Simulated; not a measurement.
# O4LaIBi2, a composed functional: a self-consistent calculation at fixed positions

Program: an electronic-structure code (development build), plane waves with its own PAW datasets. The cell is a known structure type with other elements put in, at an estimated volume. It was generated, and needn't be a real material.

## Input

Lengths are in Å, energies in eV and positions fractional. Keys for the starting density, mixing and convergence are left out.

```yaml
crystal:
  lattice:
    - [4.091267, 0.0, 0.0]
    - [0.0, 4.091267, 0.0]
    - [0.0, 0.0, 9.443511]
  atoms:
    - { symbol: O, position: [0.5, 0.0, 0.846] }
    - { symbol: O, position: [0.0, 0.5, 0.846] }
    - { symbol: O, position: [0.5, 0.0, 0.154] }
    - { symbol: O, position: [0.0, 0.5, 0.154] }
    - { symbol: La, position: [0.0, 0.0, 0.0] }
    - { symbol: I, position: [0.0, 0.0, 0.5] }
    - { symbol: Bi, position: [0.5, 0.5, 0.7193] }
    - { symbol: Bi, position: [0.5, 0.5, 0.2807] }
kpoints:
  mp_grid: { grid: [5, 5, 2], shift: [0.0, 0.0, 0.0] }
magnetization:
  spin_polarized: false
scf:
  occupations: { method: fermi_dirac }
  lower_state_search: "off"
hamiltonian:
  pseudopotentials: { kind: paw }
  xc: { exchange: rpbe, correlation: lyp }
basis:
  ecutwfc: 420
```

## Result

- Free energy: -40849.3746 eV per cell, -5106.1718 eV per atom (its zero depends on the PAW datasets)
- Energy extrapolated to zero smearing: -40849.3742 eV per cell
- Valence electrons: 82
- k-points at the start of the run: 12
- Spin: not polarised

Electrons near each atom are the smooth valence density's integral over a sphere (radii in Å: O 0.95, La 1.40, I 1.40, Bi 1.40). The spheres may overlap, only waves up to 11 Å⁻¹ are summed, and the values aren't ionic charges.

| Atom | Electrons |
|---|---|
| O 1 | 5.64 |
| O 2 | 5.64 |
| O 3 | 5.64 |
| O 4 | 5.64 |
| La 5 | 8.22 |
| I 6 | 15.18 |
| Bi 7 | 12.57 |
| Bi 8 | 12.57 |

Long-wave Fourier components of the smooth valence density, as its integral over the cell times exp(-iG·r), in electrons:

| h k l | d, Å | Re | Im |
|---|---|---|---|
| 0 0 1 | 9.444 | 1.82 | 0.00 |
| 0 0 2 | 4.722 | -7.79 | 0.00 |
| 0 1 0 | 4.091 | -1.36 | 0.00 |
| 1 0 0 | 4.091 | -1.36 | 0.00 |
| 0 1 1 | 3.754 | -2.62 | 0.00 |
| 0 1 -1 | 3.754 | -2.62 | 0.00 |
| 1 0 1 | 3.754 | -2.62 | 0.00 |
| 1 0 -1 | 3.754 | -2.62 | 0.00 |
| 0 0 3 | 3.148 | -15.4 | 0.00 |
| 0 1 2 | 3.092 | 29.6 | 0.00 |
| 0 1 -2 | 3.092 | 29.6 | 0.00 |
| 1 0 2 | 3.092 | 29.6 | 0.00 |
| 1 0 -2 | 3.092 | 29.6 | 0.00 |
| 1 1 0 | 2.893 | 10.9 | 0.00 |

This state isn't known to be the ground state.
